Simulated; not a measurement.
# CeH2, PBE: a self-consistent calculation at fixed positions

Program: an electronic-structure code (development build), plane waves with its own PAW datasets. The cell is a known structure type with other elements put in, then strained and with its atoms displaced. It was generated, and needn't be a real material.

## Input

Lengths are in Å, energies in eV and positions fractional. Keys for the starting density, mixing and convergence are left out.

```yaml
crystal:
  lattice:
    - [-0.027049, 2.584987, 2.593319]
    - [2.596879, -0.039257, 2.605527]
    - [2.598106, 2.598421, -0.040484]
  atoms:
    - { symbol: Ce, position: [0.975603, 0.068556, 0.020947] }
    - { symbol: H, position: [0.172396, 0.25079, 0.337448] }
    - { symbol: H, position: [0.787741, 0.725314, 0.769422] }
kpoints:
  mp_grid: { grid: [6, 6, 6], shift: [0.0, 0.5, 0.5] }
magnetization:
  spin_polarized: false
scf:
  occupations: { method: fermi_dirac }
  lower_state_search: "off"
hamiltonian:
  pseudopotentials: { kind: paw }
  xc: pbe
basis:
  ecutwfc: 420
```

## Result

- Free energy: -6608.3942 eV per cell, -2202.7981 eV per atom (its zero depends on the PAW datasets)
- Energy extrapolated to zero smearing: -6608.3070 eV per cell
- Valence electrons: 14
- k-points at the start of the run: 108
- Spin: not polarised

Electrons near each atom are the smooth valence density's integral over a sphere (radii in Å: Ce 1.40, H 0.66). The spheres may overlap, only waves up to 11 Å⁻¹ are summed, and the values aren't ionic charges.

| Atom | Electrons |
|---|---|
| Ce 1 | 9.45 |
| H 2 | 0.73 |
| H 3 | 0.73 |

Long-wave Fourier components of the smooth valence density, as its integral over the cell times exp(-iG·r), in electrons:

| h k l | d, Å | Re | Im |
|---|---|---|---|
| 0 0 1 | 3.039 | 4.26 | -0.51 |
| 0 1 0 | 3.038 | 4.06 | -1.91 |
| 1 0 0 | 3.019 | 5.06 | 0.77 |
| 1 1 1 | 2.977 | 3.98 | -1.74 |
| 1 1 0 | 2.619 | 2.14 | -1.26 |
| 1 0 1 | 2.611 | 2.22 | 0.37 |
| 0 1 1 | 2.611 | 1.73 | -1.56 |
| 0 1 -1 | 1.868 | 1.86 | 0.05 |
| 1 0 -1 | 1.859 | 1.68 | 0.63 |
| 1 -1 0 | 1.855 | 1.66 | 0.61 |
| 1 2 1 | 1.839 | 1.53 | -0.77 |
| 1 1 2 | 1.837 | 1.61 | -0.90 |
| 2 1 1 | 1.831 | 1.70 | -0.24 |
| 1 1 -1 | 1.591 | 0.36 | 0.15 |

This state isn't known to be the ground state.
